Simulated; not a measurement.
# PbH3Zr, r2SCAN: a self-consistent calculation at fixed positions

Program: an electronic-structure code (development build), plane waves with its own PAW datasets. The cell is a known structure type with other elements put in, then strained and with its atoms displaced. It was generated, and needn't be a real material.

## Input

Lengths are in Å, energies in eV and positions fractional. Keys for the starting density, mixing and convergence are left out.

```yaml
crystal:
  lattice:
    - [2.956177, 3.051928, 0.003863]
    - [2.971472, -3.067205, 0.041946]
    - [-0.032152, 0.026697, -4.126886]
  atoms:
    - { symbol: Pb, position: [0.981592, 0.954992, 0.986002] }
    - { symbol: H, position: [0.471103, 0.023891, 0.512341] }
    - { symbol: H, position: [0.952245, 0.483747, 0.504928] }
    - { symbol: H, position: [0.451307, 0.498955, 0.013638] }
    - { symbol: Zr, position: [0.468226, 0.510717, 0.547011] }
kpoints:
  mp_grid: { grid: [4, 4, 4], shift: [0.5, 0.0, 0.5] }
magnetization:
  spin_polarized: false
scf:
  occupations: { method: fermi_dirac }
  lower_state_search: "off"
hamiltonian:
  pseudopotentials: { kind: paw }
  xc: r2scan
basis:
  ecutwfc: 500
```

## Result

- Free energy: -16163.2947 eV per cell, -3232.6589 eV per atom (its zero depends on the PAW datasets)
- Energy extrapolated to zero smearing: -16163.2457 eV per cell
- Valence electrons: 29
- k-points at the start of the run: 32
- Spin: not polarised

Electrons near each atom are the smooth valence density's integral over a sphere (radii in Å: Pb 1.40, H 0.66, Zr 1.40). The spheres may overlap, only waves up to 11 Å⁻¹ are summed, and the values aren't ionic charges.

| Atom | Electrons |
|---|---|
| Pb 1 | 11.88 |
| H 2 | 0.65 |
| H 3 | 0.65 |
| H 4 | 0.68 |
| Zr 5 | 9.85 |

Long-wave Fourier components of the smooth valence density, as its integral over the cell times exp(-iG·r), in electrons:

| h k l | d, Å | Re | Im |
|---|---|---|---|
| 0 1 0 | 4.268 | 0.63 | 3.08 |
| 1 0 0 | 4.247 | 1.11 | -0.59 |
| 0 0 1 | 4.126 | 1.34 | 3.19 |
| 1 -1 0 | 3.059 | 12.5 | 0.13 |
| 0 1 -1 | 2.997 | 12.3 | 2.88 |
| 1 1 0 | 2.963 | 11.8 | 3.51 |
| 1 0 -1 | 2.963 | 11.7 | 2.62 |
| 1 0 1 | 2.956 | 12.2 | 0.62 |
| 0 1 1 | 2.937 | 11.3 | 0.87 |
| 1 -1 1 | 2.473 | 3.18 | 0.08 |
| 1 -1 -1 | 2.443 | 3.60 | -3.23 |
| 1 1 -1 | 2.425 | 3.19 | 0.47 |
| 1 1 1 | 2.390 | 2.45 | 3.67 |
| 0 2 0 | 2.134 | 9.17 | 1.99 |

This state isn't known to be the ground state.
